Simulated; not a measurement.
# Si4O2N4, r2SCAN: a self-consistent calculation at fixed positions

Program: an electronic-structure code (development build), plane waves with its own PAW datasets. The cell is a known structure type with other elements put in, at an estimated volume, with no exact symmetry. It was generated, and needn't be a real material.

## Input

Lengths are in Å, energies in eV and positions fractional. Keys for the starting density, mixing and convergence are left out.

```yaml
crystal:
  lattice:
    - [4.49216891, 2.77131296, 0.20122738]
    - [4.56116333, -2.88271155, 0.14447014]
    - [-0.18900526, -0.05010214, -4.89185171]
  atoms:
    - { symbol: Si, position: [0.331345, 0.024489, 0.733898] }
    - { symbol: Si, position: [0.657548, 0.982338, 0.22961] }
    - { symbol: Si, position: [0.973872, 0.672936, 0.728938] }
    - { symbol: Si, position: [0.02401, 0.332763, 0.228232] }
    - { symbol: O, position: [0.223822, 0.77688, 0.779204] }
    - { symbol: O, position: [0.799419, 0.221149, 0.276697] }
    - { symbol: "N", position: [0.332185, 0.092768, 0.374818] }
    - { symbol: "N", position: [0.662344, 0.897814, 0.872211] }
    - { symbol: "N", position: [0.917096, 0.656295, 0.368365] }
    - { symbol: "N", position: [0.098556, 0.346197, 0.875693] }
kpoints:
  mp_grid: { grid: [4, 4, 4], shift: [0.5, 0.5, 0.5] }
magnetization:
  spin_polarized: false
scf:
  occupations: { method: fermi_dirac }
  lower_state_search: "off"
hamiltonian:
  pseudopotentials: { kind: paw }
  xc: r2scan
basis:
  ecutwfc: 500
```

## Result

- Free energy: -5244.7176 eV per cell, -524.4718 eV per atom (its zero depends on the PAW datasets)
- Energy extrapolated to zero smearing: -5244.7176 eV per cell
- Valence electrons: 48
- k-points at the start of the run: 32
- Spin: not polarised

Electrons near each atom are the smooth valence density's integral over a sphere (radii in Å: Si 1.40, O 0.95, N 1.02). The spheres may overlap, only waves up to 11 Å⁻¹ are summed, and the values aren't ionic charges.

| Atom | Electrons |
|---|---|
| Si 1 | 5.61 |
| Si 2 | 5.14 |
| Si 3 | 5.75 |
| Si 4 | 6.19 |
| O 5 | 5.94 |
| O 6 | 5.95 |
| N 7 | 5.32 |
| N 8 | 5.38 |
| N 9 | 5.31 |
| N 10 | 5.27 |

Long-wave Fourier components of the smooth valence density, as the integral over the cell of the density times exp(-iG·r), in electrons:

| h k l | d, Å | Re | Im |
|---|---|---|---|
| 0 0 1 | 4.880 | 0.25 | -0.11 |
| 0 1 0 | 4.847 | 6.30 | 0.22 |
| 1 0 0 | 4.737 | 7.46 | -0.70 |
| 1 1 0 | 4.516 | -10.1 | -0.67 |
| 1 0 -1 | 3.503 | -9.58 | 1.39 |
| 0 1 -1 | 3.479 | 9.72 | 0.07 |
| 1 1 -1 | 3.450 | 0.50 | 0.29 |
| 0 1 1 | 3.401 | -9.90 | 0.04 |
| 1 0 1 | 3.304 | 8.68 | -0.69 |
| 1 1 1 | 3.194 | -0.94 | 0.09 |
| 1 -1 0 | 2.826 | -8.71 | 0.60 |
| 1 2 0 | 2.686 | -5.59 | -0.61 |
| 2 1 0 | 2.629 | -4.21 | 0.31 |
| 1 -1 -1 | 2.469 | 3.89 | 8.08 |

This state isn't known to be the ground state.
